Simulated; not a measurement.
# BPrPd3, PBE: a self-consistent calculation at fixed positions

Program: an electronic-structure code (development build), plane waves with its own PAW datasets. The cell is strained, with displaced atoms. It was generated, and needn't be a real material.

## Input

Lengths are in Å, energies in eV and positions fractional. Keys for the starting density, mixing and convergence are left out.

```yaml
crystal:
  lattice:
    - [4.292522, 0.022537, -0.015883]
    - [0.022537, 4.30239, -0.002881]
    - [-0.015883, -0.002881, 4.319794]
  atoms:
    - { symbol: B, position: [0.503974, 0.508339, 0.486953] }
    - { symbol: Pr, position: [0.01534, 0.00693, 0.9995] }
    - { symbol: Pd, position: [0.012125, 0.506013, 0.517221] }
    - { symbol: Pd, position: [0.493816, 0.011687, 0.505421] }
    - { symbol: Pd, position: [0.504854, 0.484428, 0.022096] }
kpoints:
  mp_grid: { grid: [4, 4, 4], shift: [0.0, 0.5, 0.5] }
magnetization:
  spin_polarized: false
scf:
  occupations: { method: fermi_dirac }
  lower_state_search: "off"
hamiltonian:
  pseudopotentials: { kind: paw }
  xc: pbe
basis:
  ecutwfc: 420
```

## Result

- Free energy: -28010.9301 eV per cell, -5602.1860 eV per atom (its zero depends on the PAW datasets)
- Energy extrapolated to zero smearing: -28010.6794 eV per cell
- Valence electrons: 70
- k-points at the start of the run: 32
- Spin: not polarised

Electrons near each atom are the smooth valence density's integral over a sphere (radii in Å: B 1.15, Pr 1.40, Pd 1.40). The spheres may overlap, only waves up to 11 Å⁻¹ are summed, and the values aren't ionic charges.

| Atom | Electrons |
|---|---|
| B 1 | 3.15 |
| Pr 2 | 10.46 |
| Pd 3 | 17.49 |
| Pd 4 | 17.50 |
| Pd 5 | 17.52 |

Long-wave Fourier components of the smooth valence density, as its integral over the cell times exp(-iG·r), in electrons:

| h k l | d, Å | Re | Im |
|---|---|---|---|
| 0 0 1 | 4.320 | -8.21 | -0.09 |
| 0 1 0 | 4.302 | -8.13 | -2.18 |
| 1 0 0 | 4.292 | -8.22 | -1.98 |
| 1 0 -1 | 3.056 | -4.71 | -1.55 |
| 1 1 0 | 3.055 | -4.72 | 1.63 |
| 0 1 -1 | 3.050 | -4.43 | -1.97 |
| 0 1 1 | 3.046 | -4.78 | -0.14 |
| 1 0 1 | 3.034 | -4.38 | 3.78 |
| 1 -1 0 | 3.023 | -4.75 | -2.63 |
| 1 1 -1 | 2.501 | 32.4 | 1.53 |
| 1 1 1 | 2.487 | 32.1 | -4.11 |
| 1 -1 -1 | 2.482 | 32.2 | 2.05 |
| 1 -1 1 | 2.472 | 31.7 | -3.55 |
| 0 0 2 | 2.160 | 27.7 | -4.46 |

This state isn't known to be the ground state.
